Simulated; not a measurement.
# Be2, a composed functional: a self-consistent calculation at fixed positions

Program: an electronic-structure code (development build), plane waves with its own PAW datasets. The cell matches entry 9012014 of the Crystallography Open Database, at 1.026 times its volume per atom.

## Input

Lengths are in Å, energies in eV and positions fractional. Keys for the starting density, mixing and convergence are left out.

```yaml
crystal:
  lattice:
    - [2.31262036, 0.0, 0.0]
    - [-1.15631018, 2.00278853, 0.0]
    - [0.0, 0.0, 3.62342793]
  atoms:
    - { symbol: Be, position: [0.33333, 0.66667, 0.25] }
    - { symbol: Be, position: [0.66666, 0.33333, 0.75] }
kpoints:
  mp_grid: { grid: [9, 9, 5], shift: [0.0, 0.0, 0.5] }
magnetization:
  spin_polarized: false
scf:
  occupations: { method: fermi_dirac }
  lower_state_search: "off"
hamiltonian:
  pseudopotentials: { kind: paw }
  xc: { exchange: { rpbe: 0.66, b88: 0.34 }, correlation: vwn5 }
basis:
  ecutwfc: 420
```

## Result

- Free energy: -193.0674 eV per cell, -96.5337 eV per atom (its zero depends on the PAW datasets)
- Energy extrapolated to zero smearing: -193.0652 eV per cell
- Valence electrons: 4
- k-points at the start of the run: 36
- Spin: not polarised

Electrons near each atom are the smooth valence density's integral over a sphere (radii in Å: Be 1.31). The spheres may overlap, only waves up to 11 Å⁻¹ are summed, and the values aren't ionic charges.

| Atom | Electrons |
|---|---|
| Be 1 | 2.26 |
| Be 2 | 2.26 |

Long-wave Fourier components of the smooth valence density, as its integral over the cell times exp(-iG·r), in electrons:

| h k l | d, Å | Re | Im |
|---|---|---|---|
| 0 1 0 | 2.003 | -0.11 | 0.00 |
| 1 0 0 | 2.003 | -0.11 | 0.00 |
| 1 -1 0 | 2.003 | -0.11 | 0.00 |
| 0 0 2 | 1.812 | 0.05 | 0.00 |
| 0 1 1 | 1.753 | -0.09 | 0.00 |
| 0 1 -1 | 1.753 | 0.09 | 0.00 |
| 1 0 1 | 1.753 | 0.09 | 0.00 |
| 1 0 -1 | 1.753 | -0.09 | 0.00 |
| 1 -1 1 | 1.753 | -0.09 | 0.00 |
| 1 -1 -1 | 1.753 | 0.09 | 0.00 |
| 0 1 2 | 1.344 | -0.04 | 0.00 |
| 0 1 -2 | 1.344 | -0.04 | 0.00 |
| 1 0 2 | 1.344 | -0.04 | 0.00 |
| 1 0 -2 | 1.344 | -0.04 | 0.00 |

This state isn't known to be the ground state.
